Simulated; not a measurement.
# Ag5Ba2LaS6, r2SCAN: a self-consistent calculation at fixed positions

Program: an electronic-structure code (development build), plane waves with its own PAW datasets. The cell is strained, with displaced atoms. It was generated, and needn't be a real material.

## Input

Lengths are in Å, energies in eV and positions fractional. Keys for the starting density, mixing and convergence are left out.

```yaml
crystal:
  lattice:
    - [0.117014, 4.204024, 0.0301]
    - [6.714022, -1.909585, -0.06414]
    - [0.994499, -0.053513, -11.221807]
  atoms:
    - { symbol: Ag, position: [0.005605, 0.032759, 0.745041] }
    - { symbol: Ag, position: [0.955598, 0.952429, 0.253844] }
    - { symbol: Ag, position: [0.974194, 0.023922, 0.983929] }
    - { symbol: Ba, position: [0.257438, 0.50355, 0.281439] }
    - { symbol: Ba, position: [0.711848, 0.490192, 0.711206] }
    - { symbol: La, position: [0.506684, 0.98746, 0.508] }
    - { symbol: S, position: [0.141886, 0.306244, 0.89594] }
    - { symbol: S, position: [0.854671, 0.707114, 0.099475] }
    - { symbol: S, position: [0.137355, 0.279083, 0.549381] }
    - { symbol: S, position: [0.816249, 0.719647, 0.444785] }
    - { symbol: Ag, position: [0.344026, 0.669544, 0.965315] }
    - { symbol: Ag, position: [0.675677, 0.299404, 0.036135] }
    - { symbol: S, position: [0.426199, 0.824171, 0.746285] }
    - { symbol: S, position: [0.574167, 0.184282, 0.254733] }
kpoints:
  mp_grid: { grid: [5, 3, 2], shift: [0.5, 0.5, 0.5] }
magnetization:
  spin_polarized: false
scf:
  occupations: { method: methfessel_paxton, width: 0.1038 }
  lower_state_search: "off"
hamiltonian:
  pseudopotentials: { kind: paw }
  xc: r2scan
basis:
  ecutwfc: 500
```

## Result

- Free energy: -61664.5027 eV per cell, -4404.6073 eV per atom (its zero depends on the PAW datasets)
- Energy extrapolated to zero smearing: -61664.5027 eV per cell
- Valence electrons: 162
- k-points at the start of the run: 15
- Spin: not polarised

Electrons near each atom are the smooth valence density's integral over a sphere (radii in Å: Ag 1.40, Ba 1.40, La 1.40, S 1.32). The spheres may overlap, only waves up to 11 Å⁻¹ are summed, and the values aren't ionic charges.

| Atom | Electrons |
|---|---|
| Ag 1 | 18.15 |
| Ag 2 | 18.11 |
| Ag 3 | 18.48 |
| Ba 4 | 7.39 |
| Ba 5 | 7.38 |
| La 6 | 8.18 |
| S 7 | 5.73 |
| S 8 | 5.45 |
| S 9 | 5.37 |
| S 10 | 5.43 |
| Ag 11 | 18.04 |
| Ag 12 | 18.08 |
| S 13 | 5.46 |
| S 14 | 5.41 |

Long-wave Fourier components of the smooth valence density, as the integral over the cell of the density times exp(-iG·r), in electrons:

| h k l | d, Å | Re | Im |
|---|---|---|---|
| 0 0 1 | 11.213 | 37.1 | 2.00 |
| 0 1 0 | 6.734 | 29.4 | -2.02 |
| 0 1 1 | 6.034 | -0.78 | -2.07 |
| 0 0 2 | 5.607 | 9.12 | 1.88 |
| 0 1 -1 | 5.543 | -4.93 | -5.88 |
| 0 1 2 | 4.528 | -24.1 | -2.62 |
| 0 1 -2 | 4.119 | -5.74 | -4.85 |
| 1 0 0 | 4.075 | 23.6 | 7.79 |
| 1 -1 0 | 3.945 | 25.2 | 11.2 |
| 1 0 1 | 3.848 | 14.4 | 3.09 |
| 1 0 -1 | 3.812 | -4.10 | 1.38 |
| 1 -1 -1 | 3.771 | 8.56 | 4.00 |
| 0 0 3 | 3.738 | 33.4 | 4.94 |
| 1 -1 1 | 3.673 | -8.88 | 7.80 |

This state isn't known to be the ground state.
